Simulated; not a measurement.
# F6ReK2, PBE: a self-consistent calculation at fixed positions

Program: an electronic-structure code (development build), plane waves with its own PAW datasets. The cell is strained, with displaced atoms. It was generated, and needn't be a real material.

## Input

Lengths are in Å, energies in eV and positions fractional. Keys for the starting density, mixing and convergence are left out.

```yaml
crystal:
  lattice:
    - [2.941346, 5.170464, -0.004278]
    - [-3.006841, 5.208278, -0.113401]
    - [0.085586, -0.053288, 4.472769]
  atoms:
    - { symbol: F, position: [0.18231, 0.673789, 0.794112] }
    - { symbol: F, position: [0.168043, 0.174675, 0.73335] }
    - { symbol: F, position: [0.639042, 0.183625, 0.80184] }
    - { symbol: F, position: [0.846951, 0.298717, 0.220836] }
    - { symbol: F, position: [0.304186, 0.83502, 0.220467] }
    - { symbol: F, position: [0.797544, 0.858787, 0.226474] }
    - { symbol: Re, position: [0.998137, 0.02004, 0.030554] }
    - { symbol: K, position: [0.319624, 0.332593, 0.266133] }
    - { symbol: K, position: [0.648714, 0.649951, 0.658383] }
kpoints:
  mp_grid: { grid: [4, 4, 4], shift: [0.5, 0.5, 0.5] }
magnetization:
  spin_polarized: false
scf:
  occupations: { method: fermi_dirac }
  lower_state_search: "off"
hamiltonian:
  pseudopotentials: { kind: paw }
  xc: pbe
basis:
  ecutwfc: 420
```

## Result

- Free energy: -18795.9774 eV per cell, -2088.4419 eV per atom (its zero depends on the PAW datasets)
- Energy extrapolated to zero smearing: -18795.8185 eV per cell
- Valence electrons: 75
- k-points at the start of the run: 32
- Spin: not polarised

Electrons near each atom are the smooth valence density's integral over a sphere (radii in Å: F 0.96, Re 1.40, K 1.40). The spheres may overlap, only waves up to 11 Å⁻¹ are summed, and the values aren't ionic charges.

| Atom | Electrons |
|---|---|
| F 1 | 6.71 |
| F 2 | 6.67 |
| F 3 | 6.69 |
| F 4 | 6.97 |
| F 5 | 6.81 |
| F 6 | 6.68 |
| Re 7 | 14.80 |
| K 8 | 7.83 |
| K 9 | 7.82 |

Long-wave Fourier components of the smooth valence density, as the integral over the cell of the density times exp(-iG·r), in electrons:

| h k l | d, Å | Re | Im |
|---|---|---|---|
| 1 1 0 | 5.188 | 13.2 | -1.30 |
| 0 1 0 | 5.185 | 12.1 | -3.39 |
| 1 0 0 | 5.132 | 9.62 | -1.84 |
| 0 0 1 | 4.470 | 12.7 | -3.15 |
| 0 1 -1 | 3.461 | 11.1 | 2.01 |
| 1 1 -1 | 3.425 | 12.7 | 5.02 |
| 1 0 1 | 3.406 | 12.4 | -4.24 |
| 1 1 1 | 3.349 | 13.1 | 2.86 |
| 1 0 -1 | 3.336 | 8.43 | 2.88 |
| 0 1 1 | 3.314 | 11.7 | -6.46 |
| 1 2 0 | 3.005 | 7.17 | 1.08 |
| 2 1 0 | 2.974 | 7.24 | -3.79 |
| 1 -1 0 | 2.972 | 7.31 | 3.20 |
| 2 2 0 | 2.594 | -8.66 | -4.13 |

This state isn't known to be the ground state.
